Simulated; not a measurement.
# O6La3SrTbS2, PBE: a self-consistent calculation at fixed positions

Program: an electronic-structure code (development build), plane waves with its own PAW datasets. The cell is a stack of two films. It was generated, and needn't be a real material.

## Input

Lengths are in Å, energies in eV and positions fractional. Keys for the starting density, mixing and convergence are left out.

```yaml
crystal:
  lattice:
    - [4.186507, -0.001455, 0.017208]
    - [2.091994, 3.532671, -0.051434]
    - [0.071859, -0.289497, 16.874591]
  atoms:
    - { symbol: O, position: [0.908174, 0.863457, 0.138389] }
    - { symbol: O, position: [0.208149, 0.24672, 0.346806] }
    - { symbol: O, position: [0.613412, 0.492998, 0.535936] }
    - { symbol: O, position: [0.275037, 0.1429, 0.049963] }
    - { symbol: O, position: [0.575534, 0.51553, 0.236376] }
    - { symbol: O, position: [0.960912, 0.809652, 0.429558] }
    - { symbol: La, position: [0.580464, 0.52398, 0.104761] }
    - { symbol: La, position: [0.878914, 0.841889, 0.283844] }
    - { symbol: La, position: [0.219366, 0.184722, 0.473106] }
    - { symbol: Sr, position: [0.677574, 0.531263, 0.82789] }
    - { symbol: Tb, position: [0.988279, 0.924728, 0.633694] }
    - { symbol: S, position: [0.333263, 0.213322, 0.723771] }
    - { symbol: S, position: [0.998226, 0.865018, 0.944845] }
kpoints:
  mp_grid: { grid: [5, 5, 1], shift: [0.0, 0.0, 0.5] }
magnetization:
  spin_polarized: false
scf:
  occupations: { method: fermi_dirac }
  lower_state_search: "off"
hamiltonian:
  pseudopotentials: { kind: paw }
  xc: pbe
basis:
  ecutwfc: 420
```

## Result

- Free energy: -37457.1721 eV per cell, -2881.3209 eV per atom (its zero depends on the PAW datasets)
- Energy extrapolated to zero smearing: -37456.5368 eV per cell
- Valence electrons: 110
- k-points at the start of the run: 13
- Spin: not polarised

Electrons near each atom are the smooth valence density's integral over a sphere (radii in Å: O 0.95, La 1.40, Sr 1.40, Tb 1.40, S 1.32). The spheres may overlap, only waves up to 11 Å⁻¹ are summed, and the values aren't ionic charges.

| Atom | Electrons |
|---|---|
| O 1 | 5.60 |
| O 2 | 5.64 |
| O 3 | 5.55 |
| O 4 | 5.41 |
| O 5 | 5.66 |
| O 6 | 5.60 |
| La 7 | 8.32 |
| La 8 | 8.23 |
| La 9 | 8.41 |
| Sr 10 | 8.05 |
| Tb 11 | 16.81 |
| S 12 | 5.44 |
| S 13 | 5.05 |

Long-wave Fourier components of the smooth valence density, as its integral over the cell times exp(-iG·r), in electrons:

| h k l | d, Å | Re | Im |
|---|---|---|---|
| 0 0 1 | 16.867 | -12.2 | -6.99 |
| 0 0 2 | 8.433 | -0.06 | -13.1 |
| 0 0 3 | 5.622 | 1.55 | -1.62 |
| 0 0 4 | 4.217 | -9.00 | -4.00 |
| 1 0 0 | 3.602 | 13.8 | 3.85 |
| 1 1 0 | 3.601 | 10.9 | 4.29 |
| 1 0 1 | 3.541 | -10.8 | 7.73 |
| 0 1 0 | 3.532 | 7.23 | 6.38 |
| 1 1 -1 | 3.529 | -3.83 | -12.7 |
| 1 1 1 | 3.514 | 0.85 | 1.92 |
| 1 0 -1 | 3.505 | -12.3 | 0.79 |
| 0 1 -1 | 3.481 | -8.27 | -3.48 |
| 0 1 1 | 3.433 | -6.04 | 6.27 |
| 0 0 5 | 3.373 | -5.19 | -14.4 |

This state isn't known to be the ground state.
